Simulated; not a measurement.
# Pb4O4H4Br4, a composed functional: a self-consistent calculation at fixed positions

Program: an electronic-structure code (development build), plane waves with its own PAW datasets. The cell is a known structure type with other elements put in, at an estimated volume. It was generated, and needn't be a real material.

## Input

Lengths are in Å, energies in eV and positions fractional. Keys for the starting density, mixing and convergence are left out.

```yaml
crystal:
  lattice:
    - [7.565633, 0.0, 0.0]
    - [0.0, 4.071445, 0.0]
    - [0.0, 0.0, 10.126059]
  atoms:
    - { symbol: Pb, position: [0.8194, 0.25, 0.58142] }
    - { symbol: Pb, position: [0.6806, 0.75, 0.08142] }
    - { symbol: Pb, position: [0.3194, 0.25, 0.91858] }
    - { symbol: Pb, position: [0.1806, 0.75, 0.41858] }
    - { symbol: O, position: [0.881, 0.75, 0.473] }
    - { symbol: O, position: [0.619, 0.25, 0.973] }
    - { symbol: O, position: [0.381, 0.75, 0.027] }
    - { symbol: O, position: [0.119, 0.25, 0.527] }
    - { symbol: H, position: [0.76, 0.75, 0.41] }
    - { symbol: H, position: [0.74, 0.25, 0.91] }
    - { symbol: H, position: [0.26, 0.75, 0.09] }
    - { symbol: H, position: [0.24, 0.25, 0.59] }
    - { symbol: Br, position: [0.5471, 0.25, 0.3206] }
    - { symbol: Br, position: [0.9529, 0.75, 0.8206] }
    - { symbol: Br, position: [0.0471, 0.25, 0.1794] }
    - { symbol: Br, position: [0.4529, 0.75, 0.6794] }
kpoints:
  mp_grid: { grid: [3, 5, 2], shift: [0.5, 0.5, 0.0] }
magnetization:
  spin_polarized: false
scf:
  occupations: { method: fermi_dirac }
  lower_state_search: "off"
hamiltonian:
  pseudopotentials: { kind: paw }
  xc: { exchange: slater, correlation: pbe }
basis:
  ecutwfc: 420
```

## Result

- Free energy: -58892.5660 eV per cell, -3680.7854 eV per atom (its zero depends on the PAW datasets)
- Energy extrapolated to zero smearing: -58892.5660 eV per cell
- Valence electrons: 112
- k-points at the start of the run: 12
- Spin: not polarised

Electrons near each atom are the smooth valence density's integral over a sphere (radii in Å: Pb 1.40, O 0.95, H 0.66, Br 1.40). The spheres may overlap, only waves up to 11 Å⁻¹ are summed, and the values aren't ionic charges.

| Atom | Electrons |
|---|---|
| Pb 1 | 11.87 |
| Pb 2 | 11.87 |
| Pb 3 | 11.87 |
| Pb 4 | 11.87 |
| O 5 | 5.66 |
| O 6 | 5.66 |
| O 7 | 5.66 |
| O 8 | 5.66 |
| H 9 | 0.71 |
| H 10 | 0.71 |
| H 11 | 0.71 |
| H 12 | 0.71 |
| Br 13 | 5.95 |
| Br 14 | 5.95 |
| Br 15 | 5.95 |
| Br 16 | 5.95 |

Long-wave Fourier components of the smooth valence density, as its integral over the cell times exp(-iG·r), in electrons:

| h k l | d, Å | Re | Im |
|---|---|---|---|
| 1 0 1 | 6.061 | -24.1 | 0.00 |
| 1 0 -1 | 6.061 | -24.1 | 0.00 |
| 0 0 2 | 5.063 | 31.0 | 0.00 |
| 1 0 2 | 4.208 | 19.2 | 0.00 |
| 1 0 -2 | 4.208 | -19.2 | 0.00 |
| 2 0 0 | 3.783 | -11.0 | 0.00 |
| 0 1 1 | 3.777 | 7.89 | 0.00 |
| 0 1 -1 | 3.777 | -7.89 | 0.00 |
| 2 0 1 | 3.544 | -16.9 | 0.00 |
| 2 0 -1 | 3.544 | 16.9 | 0.00 |
| 1 1 1 | 3.380 | -13.4 | 0.00 |
| 1 1 -1 | 3.380 | -13.4 | 0.00 |
| 1 -1 1 | 3.380 | 13.4 | 0.00 |
| 1 -1 -1 | 3.380 | 13.4 | 0.00 |

This state isn't known to be the ground state.
